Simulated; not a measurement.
# Sb2Te2I2, a composed functional: a self-consistent calculation at fixed positions

Program: an electronic-structure code (development build), plane waves with its own PAW datasets. The cell is strained, with displaced atoms. It was generated, and needn't be a real material.

## Input

Lengths are in Å, energies in eV and positions fractional. Keys for the starting density, mixing and convergence are left out.

```yaml
crystal:
  lattice:
    - [7.62195, -0.00762, 0.014585]
    - [0.413498, 5.710258, 3.932257]
    - [-1.177648, -1.00755, 3.984337]
  atoms:
    - { symbol: Sb, position: [0.742845, 0.511177, 0.653955] }
    - { symbol: Sb, position: [0.27025, 0.488283, 0.411374] }
    - { symbol: Te, position: [0.083166, 0.259192, 0.899549] }
    - { symbol: Te, position: [0.914407, 0.755028, 0.056572] }
    - { symbol: I, position: [0.638061, 0.205147, 0.229393] }
    - { symbol: I, position: [0.338755, 0.798492, 0.761516] }
kpoints:
  mp_grid: { grid: [3, 3, 5], shift: [0.5, 0.5, 0.5] }
magnetization:
  spin_polarized: false
scf:
  occupations: { method: fermi_dirac }
  lower_state_search: "off"
hamiltonian:
  pseudopotentials: { kind: paw }
  xc: { exchange: rpw86, correlation: none }
basis:
  ecutwfc: 420
```

## Result

- Free energy: -41804.9594 eV per cell, -6967.4932 eV per atom (its zero depends on the PAW datasets)
- Energy extrapolated to zero smearing: -41804.9585 eV per cell
- Valence electrons: 96
- k-points at the start of the run: 23
- Spin: not polarised

Electrons near each atom are the smooth valence density's integral over a sphere (radii in Å: Sb 1.40, Te 1.40, I 1.40). The spheres may overlap, only waves up to 11 Å⁻¹ are summed, and the values aren't ionic charges.

| Atom | Electrons |
|---|---|
| Sb 1 | 12.98 |
| Sb 2 | 12.94 |
| Te 3 | 14.11 |
| Te 4 | 14.08 |
| I 5 | 15.09 |
| I 6 | 15.09 |

Long-wave Fourier components of the smooth valence density, as its integral over the cell times exp(-iG·r), in electrons:

| h k l | d, Å | Re | Im |
|---|---|---|---|
| 1 0 0 | 7.236 | 4.44 | -1.01 |
| 0 1 0 | 6.501 | -17.6 | -0.12 |
| 1 1 0 | 5.276 | 3.70 | 1.53 |
| 1 -1 0 | 4.490 | -9.01 | -1.61 |
| 0 1 1 | 3.978 | 1.76 | -2.28 |
| 1 0 -1 | 3.946 | 6.26 | 0.08 |
| 1 -1 -1 | 3.864 | 8.24 | -3.98 |
| 0 0 1 | 3.856 | 7.26 | 5.86 |
| 2 0 0 | 3.618 | -16.2 | 0.71 |
| 2 1 0 | 3.402 | -21.2 | -4.00 |
| 0 2 0 | 3.250 | -19.3 | 2.24 |
| 1 1 1 | 3.201 | 29.4 | -1.43 |
| 2 0 -1 | 3.172 | 30.5 | 3.50 |
| 1 2 0 | 3.161 | 4.38 | 2.30 |

This state isn't known to be the ground state.
